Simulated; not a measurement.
# Sb4U2, PBE: a self-consistent calculation at fixed positions

Program: an electronic-structure code (development build), plane waves with its own PAW datasets. The cell matches entry 9008363 of the Crystallography Open Database, at 1.041 times its volume per atom.

## Input

Lengths are in Å, energies in eV and positions fractional. Keys for the starting density, mixing and convergence are left out.

```yaml
crystal:
  lattice:
    - [4.32901022, 0.0, 0.0]
    - [0.0, 4.32901022, 0.0]
    - [0.0, 0.0, 8.85764942]
  atoms:
    - { symbol: Sb, position: [0.0, 0.0, 0.0] }
    - { symbol: Sb, position: [0.5, 0.5, 0.0] }
    - { symbol: Sb, position: [0.5, 0.0, 0.635] }
    - { symbol: Sb, position: [0.0, 0.5, 0.365] }
    - { symbol: U, position: [0.5, 0.0, 0.28], spin: 2, spin_axis: [0.25921, -0.13853, 0.95583] }
    - { symbol: U, position: [0.0, 0.5, 0.72], spin: 2, spin_axis: [0.61221, -0.25802, -0.74741] }
kpoints:
  mp_grid: { grid: [4, 4, 2], shift: [0.5, 0.5, 0.0] }
magnetization:
  noncollinear: true
  spin_orbit: false
scf:
  occupations: { method: fermi_dirac }
hamiltonian:
  pseudopotentials: { kind: paw }
  xc: pbe
basis:
  ecutwfc: 420
```

## Result

- Free energy: -54120.8332 eV per cell, -9020.1389 eV per atom (its zero depends on the PAW datasets)
- Energy extrapolated to zero smearing: -54120.5906 eV per cell
- Valence electrons: 88
- k-points at the start of the run: 6
- Spin: spinor wavefunctions
- Total spin moment of the cell: about (0.0, 0.0, 0.0) μB

Electrons near each atom are the smooth valence density's integral over a sphere (radii in Å: Sb 1.40, U 1.40). The spheres may overlap, only waves up to 11 Å⁻¹ are summed, and the values aren't ionic charges. The spin moments are the program's own, under a smooth weight round each atom that overlaps its neighbours', so an atom can show some of a neighbour's spin and they needn't add up to the total.

| Atom | Electrons | Spin moment (x, y, z), μB |
|---|---|---|
| Sb 1 | 13.14 | 0.00, 0.00, 0.00 |
| Sb 2 | 13.14 | 0.00, 0.00, 0.00 |
| Sb 3 | 13.23 | -0.01, 0.00, 0.03 |
| Sb 4 | 13.23 | 0.01, 0.00, -0.03 |
| U 5 | 10.86 | -0.35, 0.12, 1.71 |
| U 6 | 10.86 | 0.35, -0.12, -1.71 |

Long-wave Fourier components of the smooth valence density, as the integral over the cell of the density times exp(-iG·r), in electrons:

| h k l | d, Å | Re | Im |
|---|---|---|---|
| 0 0 1 | 8.858 | 4.74 | 0.00 |
| 0 0 2 | 4.429 | 3.57 | 0.00 |
| 0 1 1 | 3.889 | 0.00 | 0.91 |
| 0 1 -1 | 3.889 | 0.00 | -0.91 |
| 1 0 1 | 3.889 | 0.00 | -0.91 |
| 1 0 -1 | 3.889 | 0.00 | 0.91 |
| 0 1 2 | 3.096 | 0.00 | -14.0 |
| 0 1 -2 | 3.096 | 0.00 | 14.0 |
| 1 0 2 | 3.096 | 0.00 | 14.0 |
| 1 0 -2 | 3.096 | 0.00 | -14.0 |
| 1 1 0 | 3.061 | -11.2 | 0.00 |
| 1 -1 0 | 3.061 | -11.2 | 0.00 |
| 0 0 3 | 2.953 | 37.5 | 0.00 |
| 1 1 1 | 2.893 | 30.5 | 0.00 |

This state isn't known to be the ground state. An open f shell has many self-consistent states, and a run often ends in a higher one.
